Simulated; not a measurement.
# O8C4H4, r2SCAN: a self-consistent calculation at fixed positions

Program: an electronic-structure code (development build), plane waves with its own PAW datasets. The cell is strained, with displaced atoms. It was generated, and needn't be a real material.

## Input

Lengths are in Å, energies in eV and positions fractional. Keys for the starting density, mixing and convergence are left out.

```yaml
crystal:
  lattice:
    - [5.369071, -0.060619, -0.009876]
    - [-0.067882, 6.015798, -0.023032]
    - [-2.399496, 0.008206, 4.740384]
  atoms:
    - { symbol: O, position: [0.314834, 0.602714, 0.183528] }
    - { symbol: O, position: [0.669468, 0.109239, 0.308694] }
    - { symbol: O, position: [0.666788, 0.402751, 0.824529] }
    - { symbol: O, position: [0.305842, 0.897683, 0.668697] }
    - { symbol: O, position: [0.171779, 0.3853, 0.812823] }
    - { symbol: O, position: [0.848601, 0.894161, 0.708865] }
    - { symbol: O, position: [0.841162, 0.607901, 0.217096] }
    - { symbol: O, position: [0.168643, 0.105411, 0.302725] }
    - { symbol: C, position: [0.351127, 0.507261, 0.98729] }
    - { symbol: C, position: [0.655271, 0.998572, 0.501813] }
    - { symbol: C, position: [0.641375, 0.495346, 0.991916] }
    - { symbol: C, position: [0.34562, 0.986904, 0.488851] }
    - { symbol: H, position: [0.005256, 0.40258, 0.792256] }
    - { symbol: H, position: [0.992572, 0.898008, 0.683846] }
    - { symbol: H, position: [0.985329, 0.604348, 0.190594] }
    - { symbol: H, position: [0.981785, 0.104396, 0.30182] }
kpoints:
  mp_grid: { grid: [4, 3, 4], shift: [0.0, 0.5, 0.0] }
magnetization:
  spin_polarized: false
scf:
  occupations: { method: fermi_dirac }
  lower_state_search: "off"
hamiltonian:
  pseudopotentials: { kind: paw }
  xc: r2scan
basis:
  ecutwfc: 500
```

## Result

- Free energy: -5611.9241 eV per cell, -350.7453 eV per atom (its zero depends on the PAW datasets)
- Energy extrapolated to zero smearing: -5611.9241 eV per cell
- Valence electrons: 68
- k-points at the start of the run: 26
- Spin: not polarised

Electrons near each atom are the smooth valence density's integral over a sphere (radii in Å: O 0.95, C 1.06, H 0.66). The spheres may overlap, only waves up to 11 Å⁻¹ are summed, and the values aren't ionic charges.

| Atom | Electrons |
|---|---|
| O 1 | 5.91 |
| O 2 | 5.95 |
| O 3 | 6.20 |
| O 4 | 6.07 |
| O 5 | 6.32 |
| O 6 | 6.22 |
| O 7 | 6.15 |
| O 8 | 6.16 |
| C 9 | 5.64 |
| C 10 | 5.36 |
| C 11 | 5.94 |
| C 12 | 5.82 |
| H 13 | 1.37 |
| H 14 | 1.46 |
| H 15 | 1.44 |
| H 16 | 0.96 |

Long-wave Fourier components of the smooth valence density, as its integral over the cell times exp(-iG·r), in electrons:

| h k l | d, Å | Re | Im |
|---|---|---|---|
| 0 1 0 | 6.014 | -0.02 | 0.23 |
| 1 0 0 | 4.785 | -2.43 | -1.16 |
| 0 0 1 | 4.736 | 0.03 | -0.53 |
| 1 0 -1 | 4.552 | -0.92 | 0.03 |
| 1 -1 0 | 3.788 | 0.66 | -1.37 |
| 0 1 -1 | 3.735 | -21.9 | -0.82 |
| 0 1 1 | 3.707 | -21.8 | -1.06 |
| 1 1 0 | 3.702 | 1.20 | 0.67 |
| 1 -1 -1 | 3.656 | 5.91 | -1.03 |
| 1 1 -1 | 3.604 | 5.40 | -0.13 |
| 0 2 0 | 3.007 | 17.4 | 0.21 |
| 1 0 1 | 2.792 | -0.23 | 0.43 |
| 2 0 -1 | 2.679 | 0.05 | -1.23 |
| 1 0 -2 | 2.654 | -4.78 | -0.38 |

This state isn't known to be the ground state.
